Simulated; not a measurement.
# Ru2CdS4, PBE: a self-consistent calculation at fixed positions

Program: an electronic-structure code (development build), plane waves with its own PAW datasets. The cell is a known structure type with other elements put in, then strained and with its atoms displaced. It was generated, and needn't be a real material.

## Input

Lengths are in Å, energies in eV and positions fractional. Keys for the starting density, mixing and convergence are left out.

```yaml
crystal:
  lattice:
    - [-0.178208, 5.333443, 0.117999]
    - [5.516396, -0.178208, -0.120646]
    - [2.778078, 2.471025, -4.68992]
  atoms:
    - { symbol: Ru, position: [0.49912, 0.52047, 0.008252] }
    - { symbol: Ru, position: [0.737738, 0.245229, 0.497169] }
    - { symbol: Cd, position: [0.003047, 0.97247, 0.033043] }
    - { symbol: S, position: [0.43019, 0.404711, 0.693535] }
    - { symbol: S, position: [0.605275, 0.119013, 0.253465] }
    - { symbol: S, position: [0.867875, 0.87575, 0.69656] }
    - { symbol: S, position: [0.18112, 0.598474, 0.273868] }
kpoints:
  mp_grid: { grid: [4, 4, 4], shift: [0.0, 0.5, 0.5] }
magnetization:
  spin_polarized: false
scf:
  occupations: { method: fermi_dirac }
  lower_state_search: "off"
hamiltonian:
  pseudopotentials: { kind: paw }
  xc: pbe
basis:
  ecutwfc: 420
```

## Result

- Free energy: -23620.1573 eV per cell, -3374.3082 eV per atom (its zero depends on the PAW datasets)
- Energy extrapolated to zero smearing: -23620.0834 eV per cell
- Valence electrons: 76
- k-points at the start of the run: 32
- Spin: not polarised

Electrons near each atom are the smooth valence density's integral over a sphere (radii in Å: Ru 1.40, Cd 1.40, S 1.32). The spheres may overlap, only waves up to 11 Å⁻¹ are summed, and the values aren't ionic charges.

| Atom | Electrons |
|---|---|
| Ru 1 | 15.69 |
| Ru 2 | 15.66 |
| Cd 3 | 18.87 |
| S 4 | 5.57 |
| S 5 | 5.59 |
| S 6 | 5.75 |
| S 7 | 5.71 |

Long-wave Fourier components of the smooth valence density, as its integral over the cell times exp(-iG·r), in electrons:

| h k l | d, Å | Re | Im |
|---|---|---|---|
| 0 1 1 | 4.836 | 3.08 | 14.0 |
| 1 0 0 | 4.714 | 0.28 | 12.4 |
| 0 0 1 | 4.682 | 12.6 | -4.75 |
| 0 1 0 | 4.658 | 3.25 | -8.03 |
| 1 0 1 | 4.544 | 2.45 | -14.8 |
| 1 -1 0 | 3.954 | 15.6 | -0.84 |
| 1 1 1 | 3.708 | 15.1 | -5.55 |
| 1 -1 -1 | 3.119 | 30.7 | -8.08 |
| 1 -1 1 | 2.932 | 31.0 | 5.47 |
| 1 1 0 | 2.908 | 32.8 | 11.3 |
| 1 1 2 | 2.906 | 32.2 | -13.1 |
| 0 1 2 | 2.766 | 4.36 | -10.1 |
| 0 2 1 | 2.752 | 21.2 | -1.46 |
| 1 0 -1 | 2.744 | 5.52 | -7.19 |

This state isn't known to be the ground state.
